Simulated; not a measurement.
# U, r2SCAN: a self-consistent calculation at fixed positions

Program: an electronic-structure code (development build), plane waves with its own PAW datasets. The cell is a known structure type with other elements put in, at an estimated volume. It was generated, and needn't be a real material.

## Input

Lengths are in Å, energies in eV and positions fractional. Keys for the starting density, mixing and convergence are left out.

```yaml
crystal:
  lattice:
    - [-1.80715, 1.80715, 1.80715]
    - [1.80715, -1.80715, 1.80715]
    - [1.80715, 1.80715, -1.80715]
  atoms:
    - { symbol: U, position: [0.0, 0.0, 0.0] }
kpoints:
  mp_grid: { grid: [7, 7, 7], shift: [0.0, 0.0, 0.0] }
magnetization:
  spin_polarized: false
scf:
  occupations: { method: fermi_dirac }
  lower_state_search: standard
hamiltonian:
  pseudopotentials: { kind: paw }
  xc: r2scan
basis:
  ecutwfc: 500
```

## Result

- Free energy: -14098.6206 eV per cell, -14098.6206 eV per atom (its zero depends on the PAW datasets)
- Energy extrapolated to zero smearing: -14098.5588 eV per cell
- Valence electrons: 14
- k-points at the start of the run: 20
- Spin: not polarised

Electrons near each atom are the smooth valence density's integral over a sphere (radii in Å: U 1.40). The spheres may overlap, only waves up to 11 Å⁻¹ are summed, and the values aren't ionic charges.

| Atom | Electrons |
|---|---|
| U 1 | 11.19 |

Long-wave Fourier components of the smooth valence density, as the integral over the cell of the density times exp(-iG·r), in electrons:

| h k l | d, Å | Re | Im |
|---|---|---|---|
| 0 0 1 | 2.556 | 3.87 | 0.00 |
| 0 1 0 | 2.556 | 3.87 | 0.00 |
| 0 1 -1 | 2.556 | 3.87 | 0.00 |
| 1 0 0 | 2.556 | 3.87 | 0.00 |
| 1 0 -1 | 2.556 | 3.87 | 0.00 |
| 1 -1 0 | 2.556 | 3.87 | 0.00 |
| 1 1 -1 | 1.807 | 1.22 | 0.00 |
| 1 -1 1 | 1.807 | 1.22 | 0.00 |
| 1 -1 -1 | 1.807 | 1.22 | 0.00 |
| 0 1 1 | 1.476 | 0.18 | 0.00 |
| 0 1 -2 | 1.476 | 0.18 | 0.00 |
| 0 2 -1 | 1.476 | 0.18 | 0.00 |
| 1 0 1 | 1.476 | 0.18 | 0.00 |
| 1 0 -2 | 1.476 | 0.18 | 0.00 |

This state isn't known to be the ground state.
